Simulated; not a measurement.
# Ag3BO3, PBE: a self-consistent calculation at fixed positions

Program: an electronic-structure code (development build), plane waves with its own PAW datasets. The cell matches entry 1509905 of the Crystallography Open Database, at 1.007 times its volume per atom.

## Input

Lengths are in Å, energies in eV and positions fractional. Keys for the starting density, mixing and convergence are left out.

```yaml
crystal:
  lattice:
    - [4.948647, 2.857103, 1.129773]
    - [-4.948647, 2.857103, 1.129773]
    - [0.0, -5.714206, 1.129773]
  atoms:
    - { symbol: Ag, position: [0.5005, 0.4995, 0.0] }
    - { symbol: Ag, position: [0.0, 0.5005, 0.4995] }
    - { symbol: Ag, position: [0.4995, 0.0, 0.5005] }
    - { symbol: B, position: [0.0, 0.0, 0.0] }
    - { symbol: O, position: [0.862, 0.138, 0.0] }
    - { symbol: O, position: [0.0, 0.862, 0.138] }
    - { symbol: O, position: [0.138, 0.0, 0.862] }
kpoints:
  mp_grid: { grid: [6, 6, 6], shift: [0.5, 0.5, 0.5] }
magnetization:
  spin_polarized: false
scf:
  occupations: { method: cold, width: 0.0617 }
  lower_state_search: "off"
hamiltonian:
  pseudopotentials: { kind: paw }
  xc: pbe
basis:
  ecutwfc: 420
```

## Result

- Free energy: -24628.2534 eV per cell, -3518.3219 eV per atom (its zero depends on the PAW datasets)
- Energy extrapolated to zero smearing: -24628.2534 eV per cell
- Valence electrons: 78
- k-points at the start of the run: 28
- Spin: not polarised

Electrons near each atom are the smooth valence density's integral over a sphere (radii in Å: Ag 1.40, B 1.15, O 0.95). The spheres may overlap, only waves up to 11 Å⁻¹ are summed, and the values aren't ionic charges.

| Atom | Electrons |
|---|---|
| Ag 1 | 18.02 |
| Ag 2 | 18.02 |
| Ag 3 | 18.02 |
| B 4 | 5.47 |
| O 5 | 5.84 |
| O 6 | 5.84 |
| O 7 | 5.84 |

Long-wave Fourier components of the smooth valence density, as its integral over the cell times exp(-iG·r), in electrons:

| h k l | d, Å | Re | Im |
|---|---|---|---|
| 0 1 -1 | 4.949 | -7.89 | -3.10 |
| 1 0 -1 | 4.949 | -7.89 | 3.10 |
| 1 -1 0 | 4.949 | -7.89 | -3.10 |
| 0 1 0 | 3.152 | -1.18 | 0.00 |
| 1 0 0 | 3.152 | -1.18 | 0.00 |
| 0 0 1 | 3.152 | -1.18 | 0.00 |
| 1 1 -2 | 2.857 | -14.2 | 0.00 |
| 1 -2 1 | 2.857 | -14.2 | 0.00 |
| 2 -1 -1 | 2.857 | -14.2 | 0.00 |
| 1 1 -1 | 2.658 | 38.2 | 0.00 |
| 1 -1 1 | 2.658 | 38.2 | 0.00 |
| 1 -1 -1 | 2.658 | 38.2 | 0.00 |
| 0 2 -2 | 2.474 | 28.2 | -8.87 |
| 2 0 -2 | 2.474 | 28.2 | 8.87 |

This state isn't known to be the ground state.
